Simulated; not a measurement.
# B2Fe2O6, PBE: a self-consistent calculation at fixed positions

Program: an electronic-structure code (development build), plane waves with its own PAW datasets. The cell is strained, with displaced atoms. It was generated, and needn't be a real material.

## Input

Lengths are in Å, energies in eV and positions fractional. Keys for the starting density, mixing and convergence are left out.

```yaml
crystal:
  lattice:
    - [2.268149, 4.165412, 0.065633]
    - [-2.146314, 4.09507, 0.03412]
    - [-0.007703, -2.693349, 4.873691]
  atoms:
    - { symbol: B, position: [0.224086, 0.248179, 0.743908] }
    - { symbol: B, position: [0.732673, 0.791109, 0.257256] }
    - { symbol: Fe, position: [0.011204, 0.987686, 0.998989] }
    - { symbol: Fe, position: [0.481921, 0.474905, 0.476879] }
    - { symbol: O, position: [0.568454, 0.935349, 0.727748] }
    - { symbol: O, position: [0.226714, 0.569457, 0.749002] }
    - { symbol: O, position: [0.966843, 0.258773, 0.744859] }
    - { symbol: O, position: [0.465442, 0.045255, 0.26936] }
    - { symbol: O, position: [0.750771, 0.461439, 0.214091] }
    - { symbol: O, position: [0.023701, 0.739539, 0.230626] }
kpoints:
  mp_grid: { grid: [5, 5, 4], shift: [0.5, 0.0, 0.0] }
magnetization:
  spin_polarized: false
scf:
  occupations: { method: methfessel_paxton, width: 0.0353 }
  lower_state_search: "off"
hamiltonian:
  pseudopotentials: { kind: paw }
  xc: pbe
basis:
  ecutwfc: 420
```

## Result

- Free energy: -12675.2156 eV per cell, -1267.5216 eV per atom (its zero depends on the PAW datasets)
- Energy extrapolated to zero smearing: -12675.2152 eV per cell
- Valence electrons: 74
- k-points at the start of the run: 51
- Spin: not polarised

Electrons near each atom are the smooth valence density's integral over a sphere (radii in Å: B 1.15, Fe 1.40, O 0.95). The spheres may overlap, only waves up to 11 Å⁻¹ are summed, and the values aren't ionic charges.

| Atom | Electrons |
|---|---|
| B 1 | 5.53 |
| B 2 | 6.63 |
| Fe 3 | 16.05 |
| Fe 4 | 15.84 |
| O 5 | 5.73 |
| O 6 | 5.77 |
| O 7 | 6.01 |
| O 8 | 6.11 |
| O 9 | 5.80 |
| O 10 | 5.89 |

Long-wave Fourier components of the smooth valence density, as its integral over the cell times exp(-iG·r), in electrons:

| h k l | d, Å | Re | Im |
|---|---|---|---|
| 0 0 1 | 4.905 | 0.22 | -1.73 |
| 1 1 -1 | 3.950 | 0.67 | -2.67 |
| 1 0 0 | 3.830 | 1.29 | -0.88 |
| 0 1 0 | 3.718 | -0.05 | 0.45 |
| 1 1 0 | 3.638 | 15.1 | 3.75 |
| 1 0 -1 | 3.441 | 18.2 | -1.87 |
| 0 1 -1 | 3.407 | 15.8 | 1.68 |
| 1 0 1 | 2.721 | 28.5 | 4.00 |
| 1 1 -2 | 2.714 | 29.4 | -0.39 |
| 0 1 1 | 2.657 | 23.2 | 4.10 |
| 0 0 2 | 2.453 | -4.45 | 0.02 |
| 1 1 1 | 2.424 | 2.90 | -3.63 |
| 2 1 -1 | 2.368 | 9.90 | 2.65 |
| 0 1 -2 | 2.337 | -0.74 | -0.68 |

This state isn't known to be the ground state.
